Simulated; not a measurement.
# Cm2O2, PBE: a self-consistent calculation at fixed positions

Program: an electronic-structure code (development build), plane waves with its own PAW datasets. The cell matches entry 1528054 of the Crystallography Open Database, at 0.984 times its volume per atom.

## Input

Lengths are in Å, energies in eV and positions fractional. Keys for the starting density, mixing and convergence are left out.

```yaml
crystal:
  lattice:
    - [2.532208, 2.532208, 5.064416]
    - [5.064416, 2.532208, 2.532208]
    - [2.532208, 5.064416, 2.532208]
  atoms:
    - { symbol: Cm, position: [0.0, 0.0, 0.0], spin: 7.0 }
    - { symbol: Cm, position: [0.5, 0.5, 0.5], spin: -7.0 }
    - { symbol: O, position: [0.25, 0.25, 0.25], spin: 0.0 }
    - { symbol: O, position: [0.75, 0.75, 0.75], spin: 0.0 }
kpoints:
  mp_grid: { grid: [6, 6, 6], shift: [0.0, 0.0, 0.0] }
magnetization:
  spin_polarized: true
  magnetic_field: -6.76
scf:
  occupations: { method: fermi_dirac }
hamiltonian:
  pseudopotentials: { kind: paw }
  xc: pbe
basis:
  ecutwfc: 420
```

## Result

- Free energy: -33528.6646 eV per cell, -8382.1662 eV per atom (its zero depends on the PAW datasets)
- Energy extrapolated to zero smearing: -33528.6255 eV per cell
- Valence electrons: 48
- k-points at the start of the run: 32
- Spin: collinear
- Total spin moment of the cell: about 0.0 μB

Electrons near each atom are the smooth valence density's integral over a sphere (radii in Å: Cm 1.40, O 0.95). The spheres may overlap, only waves up to 11 Å⁻¹ are summed, and the values aren't ionic charges. The spin moments are the program's own, from other spheres that don't overlap.

| Atom | Electrons | Spin moment, μB |
|---|---|---|
| Cm 1 | 15.47 | 6.29 |
| Cm 2 | 15.47 | -6.29 |
| O 3 | 5.62 | 0.00 |
| O 4 | 5.62 | 0.00 |

Long-wave Fourier components of the smooth valence density, as its integral over the cell times exp(-iG·r), in electrons:

| h k l | d, Å | Re | Im |
|---|---|---|---|
| 0 1 1 | 2.924 | 9.94 | 0.00 |
| 1 0 1 | 2.924 | 9.94 | 0.00 |
| 2 2 2 | 2.924 | 9.94 | 0.00 |
| 1 1 0 | 2.924 | 9.94 | 0.00 |
| 1 1 2 | 2.532 | 23.7 | 0.00 |
| 1 2 1 | 2.532 | 23.7 | 0.00 |
| 2 1 1 | 2.532 | 23.7 | 0.00 |
| 3 2 3 | 1.790 | 13.8 | 0.00 |
| 1 -1 0 | 1.790 | 13.8 | 0.00 |
| 2 3 3 | 1.790 | 13.8 | 0.00 |
| 3 3 2 | 1.790 | 13.8 | 0.00 |
| 0 1 -1 | 1.790 | 13.8 | 0.00 |
| 1 0 -1 | 1.790 | 13.8 | 0.00 |
| 3 3 4 | 1.527 | 2.18 | 0.00 |

This state isn't known to be the ground state. An open f shell has many self-consistent states, and a run often ends in a higher one.
